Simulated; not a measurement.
# Hf8F8, PBE: a self-consistent calculation at fixed positions

Program: an electronic-structure code (development build), plane waves with its own PAW datasets. The cell is a known structure type with other elements put in, then strained and with its atoms displaced. It was generated, and needn't be a real material.

## Input

Lengths are in Å, energies in eV and positions fractional. Keys for the starting density, mixing and convergence are left out.

```yaml
crystal:
  lattice:
    - [5.899251, -0.061857, 0.04243]
    - [-3.003195, 5.377487, -0.016967]
    - [0.041522, 0.004801, 6.167189]
  atoms:
    - { symbol: Hf, position: [0.992145, 0.965434, 0.240948] }
    - { symbol: Hf, position: [0.001325, 0.970037, 0.741318] }
    - { symbol: Hf, position: [0.515793, 0.538123, 0.231291] }
    - { symbol: Hf, position: [0.984062, 0.512388, 0.746986] }
    - { symbol: Hf, position: [0.500586, 0.965252, 0.220207] }
    - { symbol: Hf, position: [0.492127, 0.463156, 0.75971] }
    - { symbol: Hf, position: [0.023038, 0.526495, 0.243104] }
    - { symbol: Hf, position: [0.500911, 0.011732, 0.751305] }
    - { symbol: F, position: [0.326175, 0.679972, 0.497136] }
    - { symbol: F, position: [0.666479, 0.313199, 0.99323] }
    - { symbol: F, position: [0.1734, 0.833702, 0.986403] }
    - { symbol: F, position: [0.323119, 0.139855, 0.474057] }
    - { symbol: F, position: [0.140819, 0.320969, 0.99677] }
    - { symbol: F, position: [0.848186, 0.136707, 0.505174] }
    - { symbol: F, position: [0.642301, 0.81728, 0.017615] }
    - { symbol: F, position: [0.841984, 0.679189, 0.499789] }
kpoints:
  mp_grid: { grid: [4, 4, 3], shift: [0.0, 0.5, 0.0] }
magnetization:
  spin_polarized: false
scf:
  occupations: { method: gaussian, width: 0.0523 }
  lower_state_search: "off"
hamiltonian:
  pseudopotentials: { kind: paw }
  xc: pbe
basis:
  ecutwfc: 420
```

## Result

- Free energy: -132225.6760 eV per cell, -8264.1047 eV per atom (its zero depends on the PAW datasets)
- Energy extrapolated to zero smearing: -132225.6665 eV per cell
- Valence electrons: 264
- k-points at the start of the run: 24
- Spin: not polarised

Electrons near each atom are the smooth valence density's integral over a sphere (radii in Å: Hf 1.40, F 0.96). The spheres may overlap, only waves up to 11 Å⁻¹ are summed, and the values aren't ionic charges.

| Atom | Electrons |
|---|---|
| Hf 1 | 24.50 |
| Hf 2 | 24.47 |
| Hf 3 | 24.59 |
| Hf 4 | 24.45 |
| Hf 5 | 24.68 |
| Hf 6 | 24.37 |
| Hf 7 | 24.43 |
| Hf 8 | 24.43 |
| F 9 | 6.77 |
| F 10 | 6.81 |
| F 11 | 6.85 |
| F 12 | 6.76 |
| F 13 | 6.75 |
| F 14 | 6.75 |
| F 15 | 6.92 |
| F 16 | 6.82 |

Long-wave Fourier components of the smooth valence density, as its integral over the cell times exp(-iG·r), in electrons:

| h k l | d, Å | Re | Im |
|---|---|---|---|
| 0 0 1 | 6.167 | 9.31 | -0.19 |
| 0 1 0 | 5.346 | 3.40 | 19.4 |
| 1 -1 0 | 5.210 | -1.48 | -9.15 |
| 1 0 0 | 5.120 | 0.94 | 0.35 |
| 0 1 1 | 4.043 | 15.8 | -0.80 |
| 0 1 -1 | 4.036 | -20.1 | -0.62 |
| 1 -1 1 | 4.002 | 13.7 | 0.14 |
| 1 0 1 | 3.965 | -9.65 | 1.49 |
| 1 -1 -1 | 3.957 | -18.9 | 3.50 |
| 1 0 -1 | 3.914 | -7.39 | -0.15 |
| 0 0 2 | 3.083 | -98.6 | -12.5 |
| 1 -2 0 | 3.078 | 1.24 | 0.23 |
| 1 1 0 | 3.023 | -0.82 | 6.98 |
| 2 -1 0 | 2.949 | 0.21 | -6.48 |

This state isn't known to be the ground state.
